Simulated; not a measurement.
# Lu, PBE0: a self-consistent calculation at fixed positions

Program: an electronic-structure code (development build), plane waves with its own PAW datasets. The cell is a known structure type with other elements put in, then strained and with its atoms displaced. It was generated, and needn't be a real material.

## Input

Lengths are in Å, energies in eV and positions fractional. Keys for the starting density, mixing and convergence are left out.

```yaml
crystal:
  lattice:
    - [0.006764, 2.338477, 2.279337]
    - [2.349243, -0.008214, 2.294314]
    - [2.343735, 2.347946, -0.002705]
  atoms:
    - { symbol: Lu, position: [0.00485, 0.998654, 0.008273] }
kpoints:
  mp_grid: { grid: [5, 4, 4], shift: [0, 0, 0] }
magnetization:
  spin_polarized: false
scf:
  occupations: { method: gaussian, width: 0.11 }
hamiltonian:
  pseudopotentials: { kind: paw }
  xc: pbe0
basis:
  ecutwfc: 420
```

## Result

The hybrid ran on the mesh above. Its free energy and density were then corrected to a 7×7×7 mesh, by adding the change that a PBE run showed between the two meshes.

- Free energy: -14729.6540 eV per cell, -14729.6540 eV per atom (its zero depends on the PAW datasets)
- Valence electrons: 25
- k-points at the start of the run: 42
- Spin: not polarised

Electrons near each atom are the smooth valence density's integral over a sphere (radii in Å: Lu 1.40). The spheres may overlap, only waves up to 11 Å⁻¹ are summed, and the values aren't ionic charges.

| Atom | Electrons |
|---|---|
| Lu 1 | 22.98 |

Long-wave Fourier components of the smooth valence density, as its integral over the cell times exp(-iG·r), in electrons:

| h k l | d, Å | Re | Im |
|---|---|---|---|
| 0 1 0 | 2.697 | 16.0 | 0.14 |
| 0 0 1 | 2.688 | 16.0 | -0.83 |
| 1 1 1 | 2.684 | 15.9 | -1.18 |
| 1 0 0 | 2.673 | 15.9 | -0.48 |
| 1 0 1 | 2.347 | 14.5 | -1.20 |
| 0 1 1 | 2.343 | 14.5 | -0.63 |
| 1 1 0 | 2.288 | 14.3 | -0.31 |
| 1 1 2 | 1.659 | 9.99 | -1.27 |
| 1 -1 0 | 1.658 | 10.0 | -0.39 |
| 0 1 -1 | 1.645 | 9.92 | 0.60 |
| 1 2 1 | 1.641 | 9.89 | -0.65 |
| 1 0 -1 | 1.633 | 9.82 | 0.21 |
| 2 1 1 | 1.632 | 9.78 | -1.03 |
| 1 -1 1 | 1.415 | 7.67 | -0.70 |

This state isn't known to be the ground state.
